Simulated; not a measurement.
# Al6Ni4La2, revPBE +U: a self-consistent calculation at fixed positions

Program: an electronic-structure code (development build), plane waves with its own PAW datasets. The cell is strained, with displaced atoms. It was generated, and needn't be a real material.

## Input

Lengths are in Å, energies in eV and positions fractional. Keys for the starting density, mixing and convergence are left out.

```yaml
crystal:
  lattice:
    - [4.798134, 3.859042, 0.163053]
    - [4.816205, -3.882509, 0.19705]
    - [-0.181853, 0.022295, -4.987019]
  atoms:
    - { symbol: Al, position: [0.464792, 0.897594, 0.79004] }
    - { symbol: Al, position: [0.530882, 0.088776, 0.244492] }
    - { symbol: Al, position: [0.9137, 0.471902, 0.25465] }
    - { symbol: Al, position: [0.077532, 0.52048, 0.753726] }
    - { symbol: Ni, position: [0.225157, 0.196318, 0.994995] }
    - { symbol: Ni, position: [0.793668, 0.798121, 0.511584] }
    - { symbol: Ni, position: [0.795675, 0.814661, 0.979482] }
    - { symbol: Ni, position: [0.201394, 0.188249, 0.494059] }
    - { symbol: Al, position: [0.074178, 0.94898, 0.775853] }
    - { symbol: Al, position: [0.947409, 0.048377, 0.228562] }
    - { symbol: La, position: [0.662492, 0.334307, 0.742922] }
    - { symbol: La, position: [0.317317, 0.658062, 0.258628] }
kpoints:
  mp_grid: { grid: [3, 3, 4], shift: [0.5, 0.5, 0.0] }
magnetization:
  spin_polarized: false
scf:
  occupations: { method: fermi_dirac, width: 0.0221 }
  lower_state_search: "off"
hamiltonian:
  pseudopotentials: { kind: paw }
  xc: revpbe
  hubbard: { projectors: atomic, sites: [{ species: Ni, l: d, u_eff: 5.5 }] }
basis:
  ecutwfc: 420
```

## Result

- Free energy: -39122.3504 eV per cell, -3260.1959 eV per atom (its zero depends on the PAW datasets)
- Energy extrapolated to zero smearing: -39122.3458 eV per cell
- Valence electrons: 112
- k-points at the start of the run: 19
- Spin: not polarised

Electrons near each atom are the smooth valence density's integral over a sphere (radii in Å: Al 1.40, Ni 1.38, La 1.40). The spheres may overlap, only waves up to 11 Å⁻¹ are summed, and the values aren't ionic charges.

| Atom | Electrons |
|---|---|
| Al 1 | 2.68 |
| Al 2 | 2.59 |
| Al 3 | 2.42 |
| Al 4 | 2.48 |
| Ni 5 | 18.33 |
| Ni 6 | 18.08 |
| Ni 7 | 18.33 |
| Ni 8 | 18.16 |
| Al 9 | 2.87 |
| Al 10 | 2.80 |
| La 11 | 8.31 |
| La 12 | 8.35 |

Eigenvalues of the Hubbard occupation matrices (for one spin):

- Ni 5 3d: 0.92 0.93 0.94 0.95 0.95
- Ni 6 3d: 0.91 0.93 0.94 0.94 0.95
- Ni 7 3d: 0.92 0.93 0.94 0.95 0.95
- Ni 8 3d: 0.92 0.93 0.94 0.95 0.95

Long-wave Fourier components of the smooth valence density, as its integral over the cell times exp(-iG·r), in electrons:

| h k l | d, Å | Re | Im |
|---|---|---|---|
| 0 1 0 | 6.037 | 18.1 | -0.06 |
| 1 0 0 | 6.012 | 12.5 | -1.05 |
| 0 0 1 | 4.977 | 0.20 | 3.12 |
| 1 1 0 | 4.797 | -39.8 | 1.95 |
| 0 1 -1 | 3.944 | -2.94 | -1.96 |
| 1 0 -1 | 3.910 | 8.93 | -0.82 |
| 1 -1 0 | 3.871 | 52.0 | -2.08 |
| 1 0 1 | 3.761 | -12.3 | -0.59 |
| 0 1 1 | 3.744 | 5.95 | 0.41 |
| 1 1 -1 | 3.589 | -0.08 | 5.89 |
| 1 1 1 | 3.333 | -1.86 | 1.31 |
| 1 -1 1 | 3.068 | 6.64 | 2.85 |
| 1 -1 -1 | 3.043 | -6.85 | -3.01 |
| 0 2 0 | 3.019 | -42.7 | -0.49 |

This state isn't known to be the ground state.
